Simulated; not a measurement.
# NiCr2S4, r2SCAN: a self-consistent calculation at fixed positions

Program: an electronic-structure code (development build), plane waves with its own PAW datasets. The cell matches entry 1008079 of the Crystallography Open Database, at 1.009 times its volume per atom.

## Input

Lengths are in Å, energies in eV and positions fractional. Keys for the starting density, mixing and convergence are left out.

```yaml
crystal:
  lattice:
    - [-3.08091008, 1.71492064, 5.58508533]
    - [2.87618266, -1.71492064, 5.58508533]
    - [3.08091008, 1.71492064, -5.58508533]
  atoms:
    - { symbol: Ni, position: [0.5, 0.5, 0.0] }
    - { symbol: Cr, position: [0.242, 0.2513, 0.0093] }
    - { symbol: Cr, position: [0.758, 0.7487, 0.9907] }
    - { symbol: S, position: [0.87, 0.218, 0.348] }
    - { symbol: S, position: [0.13, 0.782, 0.652] }
    - { symbol: S, position: [0.381, 0.704, 0.323] }
    - { symbol: S, position: [0.619, 0.296, 0.677] }
kpoints:
  mp_grid: { grid: [6, 4, 6], shift: [0.0, 0.0, 0.0] }
magnetization:
  spin_polarized: true
scf:
  occupations: { method: fermi_dirac, width: 0.0127 }
hamiltonian:
  pseudopotentials: { kind: paw }
  xc: r2scan
basis:
  ecutwfc: 500
```

## Result

- Free energy: -16240.0109 eV per cell, -2320.0016 eV per atom (its zero depends on the PAW datasets)
- Energy extrapolated to zero smearing: -16240.0109 eV per cell
- Valence electrons: 70
- k-points at the start of the run: 76 (the crystal's symmetry wasn't imposed)
- Spin: collinear
- Total spin moment of the cell: about 4.0 μB

Electrons near each atom are the smooth valence density's integral over a sphere (radii in Å: Ni 1.38, Cr 1.40, S 1.32). The spheres may overlap, only waves up to 11 Å⁻¹ are summed, and the values aren't ionic charges. The spin moments are the program's own, from other spheres that don't overlap.

| Atom | Electrons | Spin moment, μB |
|---|---|---|
| Ni 1 | 17.59 | -1.31 |
| Cr 2 | 13.35 | 2.70 |
| Cr 3 | 13.35 | 2.70 |
| S 4 | 5.51 | -0.14 |
| S 5 | 5.51 | -0.14 |
| S 6 | 5.45 | -0.14 |
| S 7 | 5.45 | -0.14 |

Long-wave Fourier components of the smooth valence density, as its integral over the cell times exp(-iG·r), in electrons:

| h k l | d, Å | Re | Im |
|---|---|---|---|
| 1 1 -1 | 5.585 | -7.74 | 0.00 |
| 1 0 -1 | 5.296 | -14.0 | 0.00 |
| 0 1 0 | 5.216 | -17.1 | 0.00 |
| 0 1 -1 | 3.279 | -13.3 | 0.00 |
| 1 0 0 | 3.279 | -13.3 | 0.00 |
| 2 1 -2 | 3.184 | -15.9 | 0.00 |
| 1 2 -1 | 3.131 | -15.5 | 0.00 |
| 1 -1 -1 | 2.978 | 27.0 | 0.00 |
| 0 0 1 | 2.972 | 26.7 | 0.00 |
| 1 -1 0 | 2.972 | 26.7 | 0.00 |
| 2 2 -2 | 2.792 | 21.4 | 0.00 |
| 2 0 -2 | 2.648 | 3.04 | 0.00 |
| 1 1 -2 | 2.634 | -11.1 | 0.00 |
| 2 0 -1 | 2.634 | -11.1 | 0.00 |

This state isn't known to be the ground state.
